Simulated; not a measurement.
# Yb8Tl4, a composed functional: a self-consistent calculation at fixed positions

Program: an electronic-structure code (development build), plane waves with its own PAW datasets. The cell is disordered. It was generated, and needn't be a real material.

## Input

Lengths are in Å, energies in eV and positions fractional. Keys for the starting density, mixing and convergence are left out.

```yaml
crystal:
  lattice:
    - [7.225605, 0.614851, 1.877243]
    - [-2.046979, 8.744808, 1.385183]
    - [-0.721366, -0.194658, 6.248815]
  atoms:
    - { symbol: Yb, position: [0.275594, 0.094499, 0.553525] }
    - { symbol: Yb, position: [0.353463, 0.418601, 0.749716] }
    - { symbol: Yb, position: [0.678186, 0.933009, 0.405883] }
    - { symbol: Yb, position: [0.192091, 0.468056, 0.263935] }
    - { symbol: Yb, position: [0.729391, 0.499598, 0.99351] }
    - { symbol: Yb, position: [0.214987, 0.851482, 0.198234] }
    - { symbol: Yb, position: [0.566322, 0.120353, 0.937224] }
    - { symbol: Yb, position: [0.888294, 0.877749, 0.862295] }
    - { symbol: Tl, position: [0.333256, 0.762281, 0.734698] }
    - { symbol: Tl, position: [0.891027, 0.217541, 0.543427] }
    - { symbol: Tl, position: [0.961, 0.222645, 0.059651] }
    - { symbol: Tl, position: [0.850618, 0.624775, 0.439043] }
kpoints:
  mp_grid: { grid: [3, 2, 3], shift: [0.5, 0.0, 0.0] }
magnetization:
  spin_polarized: false
scf:
  occupations: { method: fermi_dirac }
  lower_state_search: "off"
hamiltonian:
  pseudopotentials: { kind: paw }
  xc: { exchange: { rpw86: 0.66, b88: 0.34 }, correlation: pbe }
basis:
  ecutwfc: 420
```

## Result

- Free energy: -156870.8320 eV per cell, -13072.5693 eV per atom (its zero depends on the PAW datasets)
- Energy extrapolated to zero smearing: -156870.4376 eV per cell
- Valence electrons: 244
- k-points at the start of the run: 10
- Spin: not polarised

Electrons near each atom are the smooth valence density's integral over a sphere (radii in Å: Yb 1.40, Tl 1.40). The spheres may overlap, only waves up to 11 Å⁻¹ are summed, and the values aren't ionic charges.

| Atom | Electrons |
|---|---|
| Yb 1 | 22.03 |
| Yb 2 | 22.02 |
| Yb 3 | 22.01 |
| Yb 4 | 22.02 |
| Yb 5 | 21.96 |
| Yb 6 | 22.00 |
| Yb 7 | 22.04 |
| Yb 8 | 22.00 |
| Tl 9 | 11.35 |
| Tl 10 | 11.36 |
| Tl 11 | 11.36 |
| Tl 12 | 11.31 |

Long-wave Fourier components of the smooth valence density, as its integral over the cell times exp(-iG·r), in electrons:

| h k l | d, Å | Re | Im |
|---|---|---|---|
| 0 1 0 | 8.920 | 18.1 | -3.81 |
| 1 0 0 | 7.365 | 1.10 | -7.24 |
| 0 0 1 | 6.151 | 10.4 | 6.14 |
| 1 -1 0 | 6.056 | 0.21 | 0.20 |
| 0 1 1 | 5.501 | -0.68 | 3.52 |
| 1 1 0 | 5.366 | -12.0 | 23.5 |
| 1 0 1 | 5.122 | -9.70 | 0.50 |
| 0 1 -1 | 4.717 | -32.3 | -6.73 |
| 1 1 1 | 4.543 | 16.8 | 19.5 |
| 0 2 0 | 4.460 | 37.3 | 24.7 |
| 1 0 -1 | 4.402 | 5.90 | 46.9 |
| 1 -1 1 | 4.348 | 2.18 | 11.0 |
| 1 -1 -1 | 4.284 | -21.8 | -56.7 |
| 1 -2 0 | 4.041 | -34.9 | -7.73 |

This state isn't known to be the ground state.
